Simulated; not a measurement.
# O2H2Na2Co, PBE: a self-consistent calculation at fixed positions

Program: an electronic-structure code (development build), plane waves with its own PAW datasets. The cell is a crystal's, with a point defect. It was generated, and needn't be a real material.

## Input

Lengths are in Å, energies in eV and positions fractional. Keys for the starting density, mixing and convergence are left out.

```yaml
crystal:
  lattice:
    - [3.573007, -0.039868, -0.021119]
    - [-0.04106, 3.693168, 0.006911]
    - [1.326338, -0.003734, 6.10344]
  atoms:
    - { symbol: O, position: [0.161576, 0.246287, 0.237403] }
    - { symbol: O, position: [0.840259, 0.744144, 0.761604] }
    - { symbol: H, position: [0.070292, 0.251192, 0.386292] }
    - { symbol: H, position: [0.931468, 0.745655, 0.605772] }
    - { symbol: Na, position: [0.31946, 0.2481, 0.822908] }
    - { symbol: Na, position: [0.686758, 0.742201, 0.175145] }
    - { symbol: Co, position: [0.94512, 0.46028, 0.555982] }
kpoints:
  mp_grid: { grid: [5, 5, 3], shift: [0.5, 0.5, 0.5] }
magnetization:
  spin_polarized: false
scf:
  occupations: { method: fermi_dirac, width: 0.0323 }
  lower_state_search: "off"
hamiltonian:
  pseudopotentials: { kind: paw }
  xc: pbe
basis:
  ecutwfc: 420
```

## Result

- Free energy: -9258.5357 eV per cell, -1322.6480 eV per atom (its zero depends on the PAW datasets)
- Energy extrapolated to zero smearing: -9258.5187 eV per cell
- Valence electrons: 49
- k-points at the start of the run: 38
- Spin: not polarised

Electrons near each atom are the smooth valence density's integral over a sphere (radii in Å: O 0.95, H 0.66, Na 1.40, Co 1.39). The spheres may overlap, only waves up to 11 Å⁻¹ are summed, and the values aren't ionic charges.

| Atom | Electrons |
|---|---|
| O 1 | 5.82 |
| O 2 | 5.97 |
| H 3 | 1.39 |
| H 4 | 1.73 |
| Na 5 | 8.41 |
| Na 6 | 8.25 |
| Co 7 | 18.29 |

Long-wave Fourier components of the smooth valence density, as the integral over the cell of the density times exp(-iG·r), in electrons:

| h k l | d, Å | Re | Im |
|---|---|---|---|
| 0 0 1 | 6.111 | -8.00 | 5.39 |
| 0 1 0 | 3.692 | -13.8 | -3.40 |
| 1 0 0 | 3.495 | 13.4 | 4.65 |
| 1 0 1 | 3.347 | -13.4 | -0.01 |
| 0 1 1 | 3.165 | 15.0 | -1.29 |
| 0 1 -1 | 3.155 | 8.45 | 7.23 |
| 0 0 2 | 3.056 | -7.18 | -8.50 |
| 1 0 -1 | 2.795 | -15.1 | -7.55 |
| 1 0 2 | 2.580 | 18.4 | -4.18 |
| 1 -1 0 | 2.567 | 7.00 | -2.00 |
| 1 1 0 | 2.510 | -27.7 | -6.62 |
| 1 -1 1 | 2.504 | 25.3 | -3.38 |
| 1 1 1 | 2.456 | -3.23 | 2.34 |
| 0 1 2 | 2.358 | -0.67 | 5.44 |

This state isn't known to be the ground state. Spin polarisation was switched off, and a magnetic state may lie much lower.
